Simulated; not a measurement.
# Se6P2Hg2, PBE: a self-consistent calculation at fixed positions

Program: an electronic-structure code (development build), plane waves with its own PAW datasets. The cell is a known structure type with other elements put in, at an estimated volume. It was generated, and needn't be a real material.

## Input

Lengths are in Å, energies in eV and positions fractional. Keys for the starting density, mixing and convergence are left out.

```yaml
crystal:
  lattice:
    - [6.47802, 0.0, 0.0]
    - [-3.16048, 5.66661, 0.0]
    - [-1.996768, -2.028205, 6.813008]
  atoms:
    - { symbol: Se, position: [0.0761, 0.3345, 0.1901] }
    - { symbol: Se, position: [0.9239, 0.6655, 0.8099] }
    - { symbol: Se, position: [0.2883, 0.2543, 0.7368] }
    - { symbol: Se, position: [0.7117, 0.7457, 0.2632] }
    - { symbol: Se, position: [0.5024, 0.1401, 0.2804] }
    - { symbol: Se, position: [0.4976, 0.8599, 0.7196] }
    - { symbol: P, position: [0.4546, 0.4375, 0.3312] }
    - { symbol: P, position: [0.5454, 0.5625, 0.6688] }
    - { symbol: Hg, position: [0.8822, 0.2511, 0.661] }
    - { symbol: Hg, position: [0.1178, 0.7489, 0.339] }
kpoints:
  mp_grid: { grid: [4, 4, 3], shift: [0.0, 0.0, 0.5] }
magnetization:
  spin_polarized: false
scf:
  occupations: { method: fermi_dirac }
  lower_state_search: "off"
hamiltonian:
  pseudopotentials: { kind: paw }
  xc: pbe
basis:
  ecutwfc: 420
```

## Result

- Free energy: -61953.2925 eV per cell, -6195.3292 eV per atom (its zero depends on the PAW datasets)
- Energy extrapolated to zero smearing: -61953.2923 eV per cell
- Valence electrons: 146
- k-points at the start of the run: 26
- Spin: not polarised

Electrons near each atom are the smooth valence density's integral over a sphere (radii in Å: Se 1.40, P 1.39, Hg 1.40). The spheres may overlap, only waves up to 11 Å⁻¹ are summed, and the values aren't ionic charges.

| Atom | Electrons |
|---|---|
| Se 1 | 15.16 |
| Se 2 | 15.16 |
| Se 3 | 15.19 |
| Se 4 | 15.19 |
| Se 5 | 15.15 |
| Se 6 | 15.15 |
| P 7 | 5.40 |
| P 8 | 5.40 |
| Hg 9 | 18.56 |
| Hg 10 | 18.56 |

Long-wave Fourier components of the smooth valence density, as the integral over the cell of the density times exp(-iG·r), in electrons:

| h k l | d, Å | Re | Im |
|---|---|---|---|
| 0 0 1 | 6.813 | -20.2 | 0.00 |
| 1 -1 0 | 5.561 | -8.28 | 0.00 |
| 0 1 0 | 5.431 | -3.94 | 0.00 |
| 1 0 0 | 5.251 | 8.53 | 0.00 |
| 1 0 -1 | 5.199 | 10.4 | 0.00 |
| 0 1 -1 | 4.998 | -15.7 | 0.00 |
| 1 -1 -1 | 4.541 | 19.2 | 0.00 |
| 1 -1 1 | 4.108 | -0.53 | 0.00 |
| 0 1 1 | 3.756 | 3.86 | 0.00 |
| 1 0 1 | 3.567 | -0.16 | 0.00 |
| 1 0 -2 | 3.517 | -1.18 | 0.00 |
| 0 0 2 | 3.406 | -75.8 | 0.00 |
| 0 1 -2 | 3.348 | 31.4 | 0.00 |
| 1 1 -1 | 3.273 | -32.7 | 0.00 |

This state isn't known to be the ground state.
